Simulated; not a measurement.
# F9Zn3Cs3, a composed functional: a self-consistent calculation at fixed positions

Program: an electronic-structure code (development build), plane waves with its own PAW datasets. The cell is a known structure type with other elements put in, then strained and with its atoms displaced. It was generated, and needn't be a real material.

## Input

Lengths are in Å, energies in eV and positions fractional. Keys for the starting density, mixing and convergence are left out.

```yaml
crystal:
  lattice:
    - [3.198905, 5.535964, 6.9e-05]
    - [-3.193966, 5.533112, 0.002267]
    - [-3.198286, 1.845058, 7.768069]
  atoms:
    - { symbol: F, position: [0.695576, 0.025589, 0.680686] }
    - { symbol: F, position: [0.277166, 0.02566, 0.684325] }
    - { symbol: F, position: [0.712065, 0.588457, 0.685933] }
    - { symbol: F, position: [0.715987, 0.989645, 0.304952] }
    - { symbol: F, position: [0.291096, 0.979434, 0.317125] }
    - { symbol: F, position: [0.277759, 0.418851, 0.314556] }
    - { symbol: Zn, position: [0.502323, 0.996682, 0.505289] }
    - { symbol: Cs, position: [0.012093, 0.988935, 0.003152] }
    - { symbol: F, position: [0.510598, 0.493885, 0.008725] }
    - { symbol: F, position: [0.004342, 0.497138, 0.012289] }
    - { symbol: F, position: [0.505158, 0.99544, 0.001354] }
    - { symbol: Zn, position: [0.379498, 0.233729, 0.132741] }
    - { symbol: Zn, position: [0.609853, 0.76317, 0.863968] }
    - { symbol: Cs, position: [0.217026, 0.576055, 0.651664] }
    - { symbol: Cs, position: [0.779158, 0.440296, 0.345934] }
kpoints:
  mp_grid: { grid: [4, 4, 3], shift: [0.0, 0.5, 0.0] }
magnetization:
  spin_polarized: false
scf:
  occupations: { method: cold, width: 0.1625 }
  lower_state_search: "off"
hamiltonian:
  pseudopotentials: { kind: paw }
  xc: { exchange: r2scan, correlation: pbesol }
basis:
  ecutwfc: 500
```

## Result

- Free energy: -34396.6693 eV per cell, -2293.1113 eV per atom (its zero depends on the PAW datasets)
- Energy extrapolated to zero smearing: -34396.6693 eV per cell
- Valence electrons: 126
- k-points at the start of the run: 24
- Spin: not polarised

Electrons near each atom are the smooth valence density's integral over a sphere (radii in Å: F 0.96, Zn 1.40, Cs 1.40). The spheres may overlap, only waves up to 11 Å⁻¹ are summed, and the values aren't ionic charges.

| Atom | Electrons |
|---|---|
| F 1 | 6.74 |
| F 2 | 6.74 |
| F 3 | 6.73 |
| F 4 | 6.73 |
| F 5 | 6.73 |
| F 6 | 6.71 |
| Zn 7 | 11.11 |
| Cs 8 | 6.69 |
| F 9 | 6.73 |
| F 10 | 6.73 |
| F 11 | 6.74 |
| Zn 12 | 11.18 |
| Zn 13 | 11.15 |
| Cs 14 | 6.69 |
| Cs 15 | 6.69 |

Long-wave Fourier components of the smooth valence density, as its integral over the cell times exp(-iG·r), in electrons:

| h k l | d, Å | Re | Im |
|---|---|---|---|
| 0 0 1 | 7.767 | 6.93 | -0.92 |
| 1 0 0 | 5.388 | -33.0 | -0.64 |
| 0 1 1 | 5.385 | -31.5 | 0.83 |
| 1 1 0 | 5.384 | -33.3 | -0.94 |
| 1 0 -1 | 5.002 | 13.6 | 1.40 |
| 1 1 1 | 5.000 | 14.4 | -0.11 |
| 0 1 0 | 4.997 | 15.3 | 0.40 |
| 0 1 2 | 4.014 | -11.7 | -0.23 |
| 1 0 1 | 4.013 | -11.6 | -1.32 |
| 1 1 -1 | 4.011 | -11.6 | -0.05 |
| 0 0 2 | 3.883 | 1.24 | -3.28 |
| 1 0 -2 | 3.566 | 5.94 | -0.73 |
| 1 1 2 | 3.565 | 8.95 | 1.51 |
| 0 1 -1 | 3.563 | 8.02 | -1.06 |

This state isn't known to be the ground state.
